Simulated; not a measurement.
# Rh3Ge2Nd, r2SCAN +U: a self-consistent calculation at fixed positions

Program: an electronic-structure code (development build), plane waves with its own PAW datasets. The cell is a known structure type with other elements put in, then strained and with its atoms displaced. It was generated, and needn't be a real material.

## Input

Lengths are in Å, energies in eV and positions fractional. Keys for the starting density, mixing and convergence are left out.

```yaml
crystal:
  lattice:
    - [6.066397, -0.028782, 0.037052]
    - [-3.058124, 5.287258, -0.034633]
    - [0.021225, -0.010654, 3.47014]
  atoms:
    - { symbol: Rh, position: [0.492161, 0.983611, 0.451067] }
    - { symbol: Rh, position: [0.519464, 0.509371, 0.465342] }
    - { symbol: Rh, position: [0.040426, 0.527382, 0.507279] }
    - { symbol: Ge, position: [0.33058, 0.661362, 0.078256] }
    - { symbol: Ge, position: [0.673228, 0.348374, 0.034713] }
    - { symbol: Nd, position: [0.032533, 0.018468, 0.001511] }
kpoints:
  mp_grid: { grid: [4, 4, 5], shift: [0.5, 0.0, 0.0] }
magnetization:
  spin_polarized: false
scf:
  occupations: { method: methfessel_paxton, width: 0.1076 }
hamiltonian:
  pseudopotentials: { kind: paw }
  xc: r2scan
  hubbard:
    projectors: all-electron-ortho-atomic
    sites:
      - { species: Nd, l: f, u_eff: 5.97 }
      - { species: Rh, l: d, u_eff: 3.92 }
basis:
  ecutwfc: 500
```

## Result

- Free energy: -35187.4528 eV per cell, -5864.5755 eV per atom (its zero depends on the PAW datasets)
- Energy extrapolated to zero smearing: -35187.4529 eV per cell
- Valence electrons: 93
- k-points at the start of the run: 40
- Spin: not polarised

Electrons near each atom are the smooth valence density's integral over a sphere (radii in Å: Rh 1.40, Ge 1.40, Nd 1.40). The spheres may overlap, only waves up to 11 Å⁻¹ are summed, and the values aren't ionic charges.

| Atom | Electrons |
|---|---|
| Rh 1 | 16.64 |
| Rh 2 | 16.65 |
| Rh 3 | 16.73 |
| Ge 4 | 14.06 |
| Ge 5 | 13.33 |
| Nd 6 | 11.52 |

Eigenvalues of the Hubbard occupation matrices (for one spin):

- Rh 1 4d: 0.80 0.80 0.87 0.91 0.93
- Rh 2 4d: 0.79 0.81 0.87 0.92 0.93
- Rh 3 4d: 0.79 0.81 0.87 0.92 0.93
- Nd 6 4f: 0.00 0.00 0.00 0.00 0.00 0.88 0.98

Long-wave Fourier components of the smooth valence density, as its integral over the cell times exp(-iG·r), in electrons:

| h k l | d, Å | Re | Im |
|---|---|---|---|
| 1 -1 0 | 5.280 | -15.5 | -0.10 |
| 0 1 0 | 5.273 | -17.4 | 4.06 |
| 1 0 0 | 5.237 | -16.2 | -4.63 |
| 0 0 1 | 3.470 | -8.11 | -13.1 |
| 1 -2 0 | 3.054 | 15.1 | 3.92 |
| 2 -1 0 | 3.033 | 15.6 | 3.83 |
| 1 1 0 | 3.029 | 15.5 | -2.01 |
| 1 -1 1 | 2.918 | 10.5 | 1.26 |
| 0 1 -1 | 2.907 | 4.74 | -6.79 |
| 1 0 1 | 2.903 | 6.06 | 10.6 |
| 0 1 1 | 2.890 | 9.71 | -2.47 |
| 1 0 -1 | 2.883 | 9.74 | -7.51 |
| 1 -1 -1 | 2.882 | 6.21 | -5.73 |
| 2 -2 0 | 2.640 | 24.1 | -5.26 |

This state isn't known to be the ground state.
